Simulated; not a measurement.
# SLuSe4Bi2, a composed functional: a self-consistent calculation at fixed positions

Program: an electronic-structure code (development build), plane waves with its own PAW datasets. The cell is a known structure type with other elements put in, then strained and with its atoms displaced. It was generated, and needn't be a real material.

## Input

Lengths are in Å, energies in eV and positions fractional. Keys for the starting density, mixing and convergence are left out.

```yaml
crystal:
  lattice:
    - [4.386254, -0.004277, 0.011421]
    - [-0.004277, 4.367976, 0.000233]
    - [0.026456, 0.00054, 10.175878]
  atoms:
    - { symbol: S, position: [0.035844, 0.046834, 0.489138] }
    - { symbol: Lu, position: [0.047392, 0.970005, 0.014632] }
    - { symbol: Se, position: [0.497906, 0.020049, 0.871505] }
    - { symbol: Se, position: [0.952999, 0.465148, 0.856912] }
    - { symbol: Se, position: [0.488354, 0.015307, 0.158259] }
    - { symbol: Se, position: [0.007956, 0.476598, 0.160674] }
    - { symbol: Bi, position: [0.497875, 0.516335, 0.728369] }
    - { symbol: Bi, position: [0.537211, 0.561126, 0.290793] }
kpoints:
  mp_grid: { grid: [4, 4, 2], shift: [0.0, 0.5, 0.0] }
magnetization:
  spin_polarized: false
scf:
  occupations: { method: fermi_dirac, width: 0.029 }
  lower_state_search: "off"
hamiltonian:
  pseudopotentials: { kind: paw }
  xc:
    exchange: { pbe: { weight: 1.0, kappa: 0.784, mu: 0.2108 } }
    correlation: lda
basis:
  ecutwfc: 420
```

## Result

- Free energy: -62684.2529 eV per cell, -7835.5316 eV per atom (its zero depends on the PAW datasets)
- Energy extrapolated to zero smearing: -62684.2401 eV per cell
- Valence electrons: 125
- k-points at the start of the run: 16
- Spin: not polarised

Electrons near each atom are the smooth valence density's integral over a sphere (radii in Å: S 1.32, Lu 1.40, Se 1.40, Bi 1.40). The spheres may overlap, only waves up to 11 Å⁻¹ are summed, and the values aren't ionic charges.

| Atom | Electrons |
|---|---|
| S 1 | 5.01 |
| Lu 2 | 23.41 |
| Se 3 | 15.49 |
| Se 4 | 15.50 |
| Se 5 | 15.58 |
| Se 6 | 15.52 |
| Bi 7 | 12.95 |
| Bi 8 | 12.97 |

Long-wave Fourier components of the smooth valence density, as its integral over the cell times exp(-iG·r), in electrons:

| h k l | d, Å | Re | Im |
|---|---|---|---|
| 0 0 1 | 10.176 | 49.5 | -5.04 |
| 0 0 2 | 5.088 | -10.7 | 1.45 |
| 1 0 0 | 4.386 | 2.24 | -2.63 |
| 0 1 0 | 4.368 | 4.07 | -0.02 |
| 1 0 1 | 4.036 | 15.3 | -6.43 |
| 1 0 -1 | 4.020 | 19.9 | -1.86 |
| 0 1 1 | 4.014 | 24.3 | -4.23 |
| 0 1 -1 | 4.014 | 17.1 | 2.78 |
| 0 0 3 | 3.392 | -18.7 | 2.20 |
| 1 0 2 | 3.331 | 27.3 | -13.0 |
| 0 1 2 | 3.314 | 39.0 | -3.62 |
| 0 1 -2 | 3.314 | 37.4 | 4.90 |
| 1 0 -2 | 3.314 | 39.9 | -2.45 |
| 1 -1 0 | 3.098 | -9.93 | -7.99 |

This state isn't known to be the ground state.
